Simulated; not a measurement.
# Na4Ag2Sb2, r2SCAN: a self-consistent calculation at fixed positions

Program: an electronic-structure code (development build), plane waves with its own PAW datasets. The cell is a known structure type with other elements put in, at an estimated volume, with no exact symmetry. It was generated, and needn't be a real material.

## Input

Lengths are in Å, energies in eV and positions fractional. Keys for the starting density, mixing and convergence are left out.

```yaml
crystal:
  lattice:
    - [4.67973854, 3.97728199, -0.02284181]
    - [4.63538701, -3.92513514, -0.02250581]
    - [0.02817315, 0.0002458, -5.74777507]
  atoms:
    - { symbol: Na, position: [0.682563, 0.967829, 0.778445] }
    - { symbol: Na, position: [0.291418, 0.069158, 0.288375] }
    - { symbol: Na, position: [0.94858, 0.689364, 0.2549] }
    - { symbol: Na, position: [0.0296, 0.329777, 0.736561] }
    - { symbol: Ag, position: [0.474931, 0.426278, 0.986007] }
    - { symbol: Ag, position: [0.459681, 0.473087, 0.461831] }
    - { symbol: Sb, position: [0.241828, 0.762149, 0.773379] }
    - { symbol: Sb, position: [0.820917, 0.198397, 0.218922] }
kpoints:
  mp_grid: { grid: [3, 3, 3], shift: [0.5, 0.0, 0.0] }
magnetization:
  spin_polarized: false
scf:
  occupations: { method: fermi_dirac }
  lower_state_search: "off"
hamiltonian:
  pseudopotentials: { kind: paw }
  xc: r2scan
basis:
  ecutwfc: 500
```

## Result

- Free energy: -34163.5620 eV per cell, -4270.4453 eV per atom (its zero depends on the PAW datasets)
- Energy extrapolated to zero smearing: -34163.5613 eV per cell
- Valence electrons: 104
- k-points at the start of the run: 14
- Spin: not polarised

Electrons near each atom are the smooth valence density's integral over a sphere (radii in Å: Na 1.40, Ag 1.40, Sb 1.40). The spheres may overlap, only waves up to 11 Å⁻¹ are summed, and the values aren't ionic charges.

| Atom | Electrons |
|---|---|
| Na 1 | 8.24 |
| Na 2 | 8.26 |
| Na 3 | 8.23 |
| Na 4 | 8.24 |
| Ag 5 | 18.15 |
| Ag 6 | 18.06 |
| Sb 7 | 13.20 |
| Sb 8 | 13.20 |

Long-wave Fourier components of the smooth valence density, as the integral over the cell of the density times exp(-iG·r), in electrons:

| h k l | d, Å | Re | Im |
|---|---|---|---|
| 1 0 0 | 6.059 | -16.8 | -7.55 |
| 0 1 0 | 5.993 | -18.5 | -11.2 |
| 0 0 1 | 5.748 | 3.39 | -2.35 |
| 1 1 0 | 4.657 | 31.8 | 14.3 |
| 1 0 1 | 4.183 | 9.93 | 1.68 |
| 0 1 1 | 4.161 | -10.8 | -3.83 |
| 1 0 -1 | 4.157 | -11.0 | 7.55 |
| 0 1 -1 | 4.135 | 14.5 | -2.90 |
| 1 -1 0 | 3.951 | 7.21 | 2.62 |
| 1 1 1 | 3.636 | 2.86 | 3.43 |
| 1 1 -1 | 3.601 | 3.60 | 6.38 |
| 1 -1 1 | 3.256 | -21.4 | -10.6 |
| 1 -1 -1 | 3.256 | 14.8 | 7.57 |
| 2 0 0 | 3.030 | 10.2 | 16.1 |

This state isn't known to be the ground state.
